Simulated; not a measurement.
# Cl4Cd2, PBE: a self-consistent calculation at fixed positions

Program: an electronic-structure code (development build), plane waves with its own PAW datasets. The cell is a known structure type with other elements put in, then strained and with its atoms displaced. It was generated, and needn't be a real material.

## Input

Lengths are in Å, energies in eV and positions fractional. Keys for the starting density, mixing and convergence are left out.

```yaml
crystal:
  lattice:
    - [-0.068317, 0.038436, 5.811896]
    - [5.800251, 0.019762, -0.068637]
    - [2.952746, 5.519378, -2.904192]
  atoms:
    - { symbol: Cl, position: [0.106723, 0.093768, 0.224517] }
    - { symbol: Cl, position: [0.884988, 0.905982, 0.76982] }
    - { symbol: Cl, position: [0.378917, 0.331484, 0.769132] }
    - { symbol: Cl, position: [0.627536, 0.665338, 0.240249] }
    - { symbol: Cd, position: [0.242491, 0.992221, 0.998216] }
    - { symbol: Cd, position: [0.767846, 0.989764, 0.011515] }
kpoints:
  mp_grid: { grid: [4, 4, 3], shift: [0.0, 0.0, 0.0] }
magnetization:
  spin_polarized: false
scf:
  occupations: { method: fermi_dirac }
  lower_state_search: "off"
hamiltonian:
  pseudopotentials: { kind: paw }
  xc: pbe
basis:
  ecutwfc: 420
```

## Result

- Free energy: -20830.5011 eV per cell, -3471.7502 eV per atom (its zero depends on the PAW datasets)
- Energy extrapolated to zero smearing: -20830.5011 eV per cell
- Valence electrons: 68
- k-points at the start of the run: 26
- Spin: not polarised

Electrons near each atom are the smooth valence density's integral over a sphere (radii in Å: Cl 1.28, Cd 1.40). The spheres may overlap, only waves up to 11 Å⁻¹ are summed, and the values aren't ionic charges.

| Atom | Electrons |
|---|---|
| Cl 1 | 6.45 |
| Cl 2 | 6.42 |
| Cl 3 | 6.32 |
| Cl 4 | 6.35 |
| Cd 5 | 19.22 |
| Cd 6 | 19.30 |

Long-wave Fourier components of the smooth valence density, as its integral over the cell times exp(-iG·r), in electrons:

| h k l | d, Å | Re | Im |
|---|---|---|---|
| 0 0 1 | 5.528 | 37.4 | -1.04 |
| 1 0 0 | 5.172 | 3.33 | 0.29 |
| 0 1 1 | 5.150 | 38.3 | 0.61 |
| 0 1 0 | 5.121 | 37.6 | 1.86 |
| 1 0 -1 | 5.115 | 1.02 | -0.01 |
| 1 -1 -1 | 4.154 | 2.15 | -0.07 |
| 1 1 0 | 4.057 | 2.49 | 0.16 |
| 1 -1 0 | 3.328 | 18.3 | -0.27 |
| 1 -1 -2 | 3.314 | -15.3 | -0.15 |
| 1 1 1 | 3.293 | -11.8 | -0.04 |
| 1 1 -1 | 3.249 | 16.0 | 0.27 |
| 1 0 1 | 3.131 | 4.19 | -0.60 |
| 0 1 2 | 3.120 | 25.1 | -0.62 |
| 0 1 -1 | 3.101 | 25.5 | 2.05 |

This state isn't known to be the ground state.
